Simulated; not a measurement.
# K2Nd2S4, r2SCAN: a self-consistent calculation at fixed positions

Program: an electronic-structure code (development build), plane waves with its own PAW datasets. The cell is a known structure type with other elements put in, at an estimated volume. It was generated, and needn't be a real material.

## Input

Lengths are in Å, energies in eV and positions fractional. Keys for the starting density, mixing and convergence are left out.

```yaml
crystal:
  lattice:
    - [4.10369991, 7.10781084, 0.0]
    - [-2.05184995, 3.55390542, 0.0]
    - [-2.05184995, 1.18463177, 7.48979813]
  atoms:
    - { symbol: K, position: [0.0, 0.0, 0.0] }
    - { symbol: K, position: [0.5, 0.0, 0.0] }
    - { symbol: Nd, position: [0.25, 0.0, 0.5] }
    - { symbol: Nd, position: [0.75, 0.0, 0.5] }
    - { symbol: S, position: [0.117035, 0.53186, 0.70221] }
    - { symbol: S, position: [0.617035, 0.53186, 0.70221] }
    - { symbol: S, position: [0.382965, 0.46814, 0.29779] }
    - { symbol: S, position: [0.882965, 0.46814, 0.29779] }
kpoints:
  mp_grid: { grid: [3, 5, 3], shift: [0.0, 0.0, 0.0] }
magnetization:
  spin_polarized: true
scf:
  occupations: { method: fermi_dirac, width: 0.0708 }
hamiltonian:
  pseudopotentials: { kind: paw }
  xc: r2scan
basis:
  ecutwfc: 500
```

## Result

- Free energy: -21416.0254 eV per cell, -2677.0032 eV per atom (its zero depends on the PAW datasets)
- Energy extrapolated to zero smearing: -21416.0254 eV per cell
- Valence electrons: 70
- k-points at the start of the run: 23
- Spin: collinear
- Total spin moment of the cell: about 6.0 μB

Electrons near each atom are the smooth valence density's integral over a sphere (radii in Å: K 1.40, Nd 1.40, S 1.32). The spheres may overlap, only waves up to 11 Å⁻¹ are summed, and the values aren't ionic charges. The spin moments are the program's own, from other spheres that don't overlap.

| Atom | Electrons | Spin moment, μB |
|---|---|---|
| K 1 | 7.84 | 0.00 |
| K 2 | 7.84 | 0.00 |
| Nd 3 | 11.47 | 3.03 |
| Nd 4 | 11.47 | 3.03 |
| S 5 | 5.41 | -0.05 |
| S 6 | 5.41 | -0.05 |
| S 7 | 5.41 | -0.05 |
| S 8 | 5.41 | -0.05 |

Long-wave Fourier components of the smooth valence density, as its integral over the cell times exp(-iG·r), in electrons:

| h k l | d, Å | Re | Im |
|---|---|---|---|
| 0 0 1 | 7.490 | -14.6 | 0.00 |
| 0 0 2 | 3.745 | 16.2 | 0.00 |
| 2 0 0 | 3.510 | -2.59 | 0.00 |
| 2 1 0 | 3.510 | -2.59 | 0.00 |
| 0 1 1 | 3.510 | -2.59 | 0.00 |
| 2 0 -1 | 3.388 | 13.3 | 0.00 |
| 2 1 1 | 3.388 | 13.3 | 0.00 |
| 0 1 0 | 3.388 | 13.3 | 0.00 |
| 2 0 1 | 3.003 | 33.2 | 0.00 |
| 2 1 -1 | 3.003 | 33.2 | 0.00 |
| 0 1 2 | 3.003 | 33.2 | 0.00 |
| 2 0 -2 | 2.788 | 2.04 | 0.00 |
| 0 1 -1 | 2.788 | 2.04 | 0.00 |
| 2 1 2 | 2.788 | 2.04 | 0.00 |

This state isn't known to be the ground state. An open f shell has many self-consistent states, and a run often ends in a higher one.
